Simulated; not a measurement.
# YBa2Ge2, a composed functional: a self-consistent calculation at fixed positions

Program: an electronic-structure code (development build), plane waves with its own PAW datasets. The cell is a known structure type with other elements put in, at an estimated volume. It was generated, and needn't be a real material.

## Input

Lengths are in Å, energies in eV and positions fractional. Keys for the starting density, mixing and convergence are left out.

```yaml
crystal:
  lattice:
    - [0.0, 4.857719, 0.0]
    - [4.857719, 0.0, 0.0]
    - [2.42886, 2.42886, -5.795112]
  atoms:
    - { symbol: "Y", position: [0.0, 0.0, 0.0] }
    - { symbol: Ba, position: [0.75, 0.25, 0.5] }
    - { symbol: Ba, position: [0.25, 0.75, 0.5] }
    - { symbol: Ge, position: [0.375, 0.375, 0.25] }
    - { symbol: Ge, position: [0.625, 0.625, 0.75] }
kpoints:
  mp_grid: { grid: [4, 4, 3], shift: [0.0, 0.0, 0.5] }
magnetization:
  spin_polarized: false
scf:
  occupations: { method: fermi_dirac }
  lower_state_search: "off"
hamiltonian:
  pseudopotentials: { kind: paw }
  xc: { exchange: r2scan, correlation: pbe }
basis:
  ecutwfc: 500
```

## Result

- Free energy: -24388.7098 eV per cell, -4877.7420 eV per atom (its zero depends on the PAW datasets)
- Energy extrapolated to zero smearing: -24388.6705 eV per cell
- Valence electrons: 59
- k-points at the start of the run: 17
- Spin: not polarised

Electrons near each atom are the smooth valence density's integral over a sphere (radii in Å: Y 1.40, Ba 1.40, Ge 1.40). The spheres may overlap, only waves up to 11 Å⁻¹ are summed, and the values aren't ionic charges.

| Atom | Electrons |
|---|---|
| Y 1 | 8.71 |
| Ba 2 | 7.65 |
| Ba 3 | 7.65 |
| Ge 4 | 13.08 |
| Ge 5 | 13.08 |

Long-wave Fourier components of the smooth valence density, as its integral over the cell times exp(-iG·r), in electrons:

| h k l | d, Å | Re | Im |
|---|---|---|---|
| 0 0 1 | 5.795 | -5.98 | 0.00 |
| 0 1 0 | 4.480 | -9.20 | 0.00 |
| 0 1 1 | 4.480 | -9.21 | 0.00 |
| 1 0 0 | 4.480 | -9.20 | 0.00 |
| 1 0 1 | 4.480 | -9.21 | 0.00 |
| 1 -1 0 | 3.435 | 18.3 | 0.00 |
| 1 1 1 | 3.435 | 18.3 | 0.00 |
| 1 0 2 | 3.024 | 19.0 | 0.00 |
| 0 1 2 | 3.024 | 19.0 | 0.00 |
| 0 1 -1 | 3.024 | 19.0 | 0.00 |
| 1 0 -1 | 3.024 | 19.0 | 0.00 |
| 1 -1 1 | 2.955 | 11.5 | 0.00 |
| 1 1 0 | 2.955 | 11.5 | 0.00 |
| 1 1 2 | 2.955 | 11.5 | 0.00 |

This state isn't known to be the ground state.
